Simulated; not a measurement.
# ErS, PBE: a self-consistent calculation at fixed positions

Program: an electronic-structure code (development build), plane waves with its own PAW datasets. The cell is a known structure type with other elements put in, then strained and with its atoms displaced. It was generated, and needn't be a real material.

## Input

Lengths are in Å, energies in eV and positions fractional. Keys for the starting density, mixing and convergence are left out.

```yaml
crystal:
  lattice:
    - [-0.087589, 2.574223, 2.788]
    - [2.717908, -0.104589, 2.805001]
    - [2.770996, 2.644312, -0.157678]
  atoms:
    - { symbol: Er, position: [0.994334, 0.015299, 0.969683] }
    - { symbol: S, position: [0.440948, 0.459661, 0.577607] }
kpoints:
  mp_grid: { grid: [6, 6, 5], shift: [0.0, 0.5, 0.0] }
magnetization:
  spin_polarized: false
scf:
  occupations: { method: fermi_dirac }
  lower_state_search: "off"
hamiltonian:
  pseudopotentials: { kind: paw }
  xc: pbe
basis:
  ecutwfc: 420
```

## Result

- Free energy: -12992.1120 eV per cell, -6496.0560 eV per atom (its zero depends on the PAW datasets)
- Energy extrapolated to zero smearing: -12991.8508 eV per cell
- Valence electrons: 28
- k-points at the start of the run: 90
- Spin: not polarised

Electrons near each atom are the smooth valence density's integral over a sphere (radii in Å: Er 1.40, S 1.32). The spheres may overlap, only waves up to 11 Å⁻¹ are summed, and the values aren't ionic charges.

| Atom | Electrons |
|---|---|
| Er 1 | 20.18 |
| S 2 | 5.55 |

Long-wave Fourier components of the smooth valence density, as its integral over the cell times exp(-iG·r), in electrons:

| h k l | d, Å | Re | Im |
|---|---|---|---|
| 0 0 1 | 3.302 | 12.4 | 4.44 |
| 0 1 0 | 3.228 | 12.3 | -2.25 |
| 1 0 0 | 3.194 | 12.4 | -0.56 |
| 1 1 1 | 3.067 | 11.9 | 1.54 |
| 1 1 0 | 2.868 | 16.2 | 0.61 |
| 0 1 1 | 2.785 | 16.1 | 0.75 |
| 1 0 1 | 2.658 | 15.1 | 2.74 |
| 1 0 -1 | 2.050 | 11.0 | -0.94 |
| 0 1 -1 | 2.014 | 10.5 | -2.36 |
| 1 2 1 | 1.950 | 10.6 | 0.60 |
| 1 -1 0 | 1.937 | 10.5 | 1.37 |
| 1 1 2 | 1.909 | 9.80 | 2.83 |
| 2 1 1 | 1.890 | 9.96 | 1.85 |
| 1 1 -1 | 1.767 | 8.41 | -2.49 |

This state isn't known to be the ground state.
